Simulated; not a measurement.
# Lu2Se4Hg, PBE: a self-consistent calculation at fixed positions

Program: an electronic-structure code (development build), plane waves with its own PAW datasets. The cell is a known structure type with other elements put in, at an estimated volume. It was generated, and needn't be a real material.

## Input

Lengths are in Å, energies in eV and positions fractional. Keys for the starting density, mixing and convergence are left out.

```yaml
crystal:
  lattice:
    - [0.0, 5.963234, 0.0]
    - [5.963234, 0.0, 0.0]
    - [2.981617, 2.981617, -6.013888]
  atoms:
    - { symbol: Lu, position: [0.75, 0.25, 0.5], spin: 0.1429 }
    - { symbol: Se, position: [0.375, 0.375, 0.75], spin: 0.1429 }
    - { symbol: Se, position: [0.625, 0.125, 0.25], spin: 0.1429 }
    - { symbol: Se, position: [0.875, 0.875, 0.75], spin: 0.1429 }
    - { symbol: Se, position: [0.125, 0.625, 0.25], spin: 0.1429 }
    - { symbol: Hg, position: [0.0, 0.0, 0.0], spin: 0.1429 }
    - { symbol: Lu, position: [0.5, 0.5, 0.0], spin: 0.1429 }
kpoints:
  mp_grid: { grid: [4, 4, 3], shift: [0.5, 0.5, 0.5] }
magnetization:
  spin_polarized: true
scf:
  occupations: { method: fermi_dirac, width: 0.0248 }
hamiltonian:
  pseudopotentials: { kind: paw }
  xc: pbe
basis:
  ecutwfc: 420
total_charge: -1.0
```

## Result

- Free energy: -65152.3571 eV per cell, -9307.4796 eV per atom (its zero depends on the PAW datasets)
- Energy extrapolated to zero smearing: -65152.3517 eV per cell
- Valence electrons: 135
- k-points at the start of the run: 24
- Spin: collinear, with every site's spin moment under 0.01 μB

Electrons near each atom are the smooth valence density's integral over a sphere (radii in Å: Lu 1.40, Se 1.40, Hg 1.40). The spheres may overlap, only waves up to 11 Å⁻¹ are summed, and the values aren't ionic charges.

| Atom | Electrons |
|---|---|
| Lu 1 | 23.14 |
| Se 2 | 15.31 |
| Se 3 | 15.31 |
| Se 4 | 15.30 |
| Se 5 | 15.30 |
| Hg 6 | 18.81 |
| Lu 7 | 23.15 |

Long-wave Fourier components of the smooth valence density, as its integral over the cell times exp(-iG·r), in electrons:

| h k l | d, Å | Re | Im |
|---|---|---|---|
| 0 0 1 | 6.014 | 17.5 | 0.00 |
| 0 1 0 | 5.343 | -4.67 | -21.6 |
| 0 1 1 | 5.343 | -4.67 | 21.6 |
| 1 0 0 | 5.343 | -4.67 | 21.6 |
| 1 0 1 | 5.343 | -4.67 | -21.6 |
| 1 1 1 | 4.217 | 15.4 | 0.00 |
| 1 -1 0 | 4.217 | 15.4 | 0.00 |
| 1 1 0 | 3.453 | 50.9 | 47.7 |
| 1 1 2 | 3.453 | 50.9 | -47.7 |
| 1 -1 1 | 3.453 | 50.9 | 47.7 |
| 1 -1 -1 | 3.453 | 50.9 | -47.7 |
| 0 1 2 | 3.327 | -4.61 | -18.1 |
| 0 1 -1 | 3.327 | -4.60 | 18.1 |
| 1 0 2 | 3.327 | -4.61 | 18.1 |

This state isn't known to be the ground state.
